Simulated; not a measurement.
# Tl2Cl2, a composed functional: a self-consistent calculation at fixed positions

Program: an electronic-structure code (development build), plane waves with its own PAW datasets. The cell is strained, with displaced atoms. It was generated, and needn't be a real material.

## Input

Lengths are in Å, energies in eV and positions fractional. Keys for the starting density, mixing and convergence are left out.

```yaml
crystal:
  lattice:
    - [3.732989, -0.006235, -3.653176]
    - [-0.018204, 3.734845, -0.011969]
    - [3.814204, -0.030173, 3.734391]
  atoms:
    - { symbol: Tl, position: [0.087413, 0.917158, 0.023377] }
    - { symbol: Tl, position: [0.520369, 0.061329, 0.496343] }
    - { symbol: Cl, position: [0.010597, 0.608462, 0.505853] }
    - { symbol: Cl, position: [0.448575, 0.566152, 0.05933] }
kpoints:
  mp_grid: { grid: [4, 5, 4], shift: [0.5, 0.5, 0.0] }
magnetization:
  spin_polarized: false
scf:
  occupations: { method: fermi_dirac }
  lower_state_search: "off"
hamiltonian:
  pseudopotentials: { kind: paw }
  xc: { exchange: slater, correlation: lda }
basis:
  ecutwfc: 420
```

## Result

- Free energy: -24383.9035 eV per cell, -6095.9759 eV per atom (its zero depends on the PAW datasets)
- Energy extrapolated to zero smearing: -24383.9035 eV per cell
- Valence electrons: 40
- k-points at the start of the run: 40
- Spin: not polarised

Electrons near each atom are the smooth valence density's integral over a sphere (radii in Å: Tl 1.40, Cl 1.28). The spheres may overlap, only waves up to 11 Å⁻¹ are summed, and the values aren't ionic charges.

| Atom | Electrons |
|---|---|
| Tl 1 | 11.37 |
| Tl 2 | 11.16 |
| Cl 3 | 6.16 |
| Cl 4 | 6.29 |

Long-wave Fourier components of the smooth valence density, as its integral over the cell times exp(-iG·r), in electrons:

| h k l | d, Å | Re | Im |
|---|---|---|---|
| 0 0 1 | 5.337 | -0.48 | -3.57 |
| 1 0 0 | 5.222 | -1.00 | -6.14 |
| 1 0 1 | 3.773 | 5.85 | -5.56 |
| 0 1 0 | 3.735 | 7.49 | 5.63 |
| 1 0 -1 | 3.693 | 8.04 | -7.18 |
| 0 1 -1 | 3.076 | -1.62 | 5.11 |
| 0 1 1 | 3.044 | 0.20 | 5.21 |
| 1 -1 0 | 3.041 | -3.61 | -7.48 |
| 1 1 0 | 3.035 | 1.89 | 5.31 |
| 0 0 2 | 2.668 | 16.9 | -3.66 |
| 1 -1 1 | 2.667 | 13.1 | -1.25 |
| 1 1 1 | 2.642 | 15.7 | -7.17 |
| 1 1 -1 | 2.634 | 15.9 | -3.42 |
| 1 -1 -1 | 2.618 | 12.8 | 0.98 |

This state isn't known to be the ground state.
